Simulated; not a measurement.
# Lu, a composed functional: a self-consistent calculation at fixed positions

Program: an electronic-structure code (development build), plane waves with its own PAW datasets. The cell is a known structure type with other elements put in, at an estimated volume. It was generated, and needn't be a real material.

## Input

Lengths are in Å, energies in eV and positions fractional. Keys for the starting density, mixing and convergence are left out.

```yaml
crystal:
  lattice:
    - [-1.857701, 1.857701, 1.857701]
    - [1.857701, -1.857701, 1.857701]
    - [1.857701, 1.857701, -1.857701]
  atoms:
    - { symbol: Lu, position: [0.0, 0.0, 0.0] }
kpoints:
  mp_grid: { grid: [7, 7, 7], shift: [0.0, 0.0, 0.0] }
magnetization:
  spin_polarized: false
scf:
  occupations: { method: fermi_dirac }
  lower_state_search: "off"
hamiltonian:
  pseudopotentials: { kind: paw }
  xc:
    exchange: { pbe: { weight: 1.0, kappa: 0.559, mu: 0.1209 } }
    correlation: pbe
basis:
  ecutwfc: 420
```

## Result

- Free energy: -14590.2923 eV per cell, -14590.2923 eV per atom (its zero depends on the PAW datasets)
- Energy extrapolated to zero smearing: -14590.2606 eV per cell
- Valence electrons: 25
- k-points at the start of the run: 20
- Spin: not polarised

Electrons near each atom are the smooth valence density's integral over a sphere (radii in Å: Lu 1.40). The spheres may overlap, only waves up to 11 Å⁻¹ are summed, and the values aren't ionic charges.

| Atom | Electrons |
|---|---|
| Lu 1 | 23.00 |

Long-wave Fourier components of the smooth valence density, as its integral over the cell times exp(-iG·r), in electrons:

| h k l | d, Å | Re | Im |
|---|---|---|---|
| 0 0 1 | 2.627 | 15.7 | 0.00 |
| 0 1 0 | 2.627 | 15.7 | 0.00 |
| 0 1 -1 | 2.627 | 15.7 | 0.00 |
| 1 0 0 | 2.627 | 15.7 | 0.00 |
| 1 0 -1 | 2.627 | 15.7 | 0.00 |
| 1 -1 0 | 2.627 | 15.7 | 0.00 |
| 1 1 -1 | 1.858 | 11.7 | 0.00 |
| 1 -1 1 | 1.858 | 11.7 | 0.00 |
| 1 -1 -1 | 1.858 | 11.7 | 0.00 |
| 0 1 1 | 1.517 | 8.72 | 0.00 |
| 0 1 -2 | 1.517 | 8.72 | 0.00 |
| 0 2 -1 | 1.517 | 8.72 | 0.00 |
| 1 0 1 | 1.517 | 8.72 | 0.00 |
| 1 0 -2 | 1.517 | 8.72 | 0.00 |

This state isn't known to be the ground state.
